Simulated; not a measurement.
# Zn6P2Cl6, r2SCAN: a self-consistent calculation at fixed positions

Program: an electronic-structure code (development build), plane waves with its own PAW datasets. The cell is a known structure type with other elements put in, at an estimated volume. It was generated, and needn't be a real material.

## Input

Lengths are in Å, energies in eV and positions fractional. Keys for the starting density, mixing and convergence are left out.

```yaml
crystal:
  lattice:
    - [3.546726, 6.143108, 0.0]
    - [-3.546726, 6.143108, 0.0]
    - [0.0, 0.0, 6.628796]
  atoms:
    - { symbol: Zn, position: [0.0, 0.0, 0.5] }
    - { symbol: Zn, position: [0.5, 0.5, 0.0] }
    - { symbol: Zn, position: [0.0, 0.5, 0.0] }
    - { symbol: Zn, position: [0.5, 0.0, 0.0] }
    - { symbol: Zn, position: [0.3333, 0.3334, 0.4935] }
    - { symbol: Zn, position: [0.6667, 0.6666, 0.5065] }
    - { symbol: P, position: [0.3333, 0.3334, 0.8403] }
    - { symbol: P, position: [0.6667, 0.6666, 0.1597] }
    - { symbol: Cl, position: [0.1669, 0.1655, 0.3316] }
    - { symbol: Cl, position: [0.6676, 0.1669, 0.3316] }
    - { symbol: Cl, position: [0.1655, 0.6676, 0.3316] }
    - { symbol: Cl, position: [0.8331, 0.8345, 0.6684] }
    - { symbol: Cl, position: [0.3324, 0.8331, 0.6684] }
    - { symbol: Cl, position: [0.8345, 0.3324, 0.6684] }
kpoints:
  mp_grid: { grid: [3, 3, 3], shift: [0.0, 0.0, 0.0] }
magnetization:
  spin_polarized: false
scf:
  occupations: { method: gaussian, width: 0.2252 }
  lower_state_search: "off"
hamiltonian:
  pseudopotentials: { kind: paw }
  xc: r2scan
basis:
  ecutwfc: 500
```

## Result

- Free energy: -27985.6316 eV per cell, -1998.9737 eV per atom (its zero depends on the PAW datasets)
- Energy extrapolated to zero smearing: -27985.6316 eV per cell
- Valence electrons: 124
- k-points at the start of the run: 14
- Spin: not polarised

Electrons near each atom are the smooth valence density's integral over a sphere (radii in Å: Zn 1.40, P 1.39, Cl 1.28). The spheres may overlap, only waves up to 11 Å⁻¹ are summed, and the values aren't ionic charges.

| Atom | Electrons |
|---|---|
| Zn 1 | 11.61 |
| Zn 2 | 11.21 |
| Zn 3 | 11.21 |
| Zn 4 | 11.21 |
| Zn 5 | 11.38 |
| Zn 6 | 11.38 |
| P 7 | 4.73 |
| P 8 | 4.73 |
| Cl 9 | 6.33 |
| Cl 10 | 6.33 |
| Cl 11 | 6.33 |
| Cl 12 | 6.33 |
| Cl 13 | 6.33 |
| Cl 14 | 6.33 |

Long-wave Fourier components of the smooth valence density, as its integral over the cell times exp(-iG·r), in electrons:

| h k l | d, Å | Re | Im |
|---|---|---|---|
| 0 0 1 | 6.629 | -13.4 | 0.00 |
| 0 1 0 | 6.143 | -8.74 | 0.00 |
| 1 0 0 | 6.143 | -8.73 | 0.00 |
| 1 1 0 | 6.143 | -8.73 | 0.00 |
| 0 1 1 | 4.506 | -17.9 | 0.00 |
| 0 1 -1 | 4.506 | -10.7 | 0.00 |
| 1 0 1 | 4.506 | -17.9 | 0.00 |
| 1 0 -1 | 4.506 | -10.8 | 0.00 |
| 1 1 1 | 4.506 | -10.8 | 0.00 |
| 1 1 -1 | 4.506 | -17.9 | 0.00 |
| 1 -1 0 | 3.547 | 14.4 | 0.00 |
| 1 2 0 | 3.547 | 14.4 | 0.00 |
| 2 1 0 | 3.547 | 14.4 | 0.00 |
| 0 0 2 | 3.314 | 38.6 | 0.00 |

This state isn't known to be the ground state.
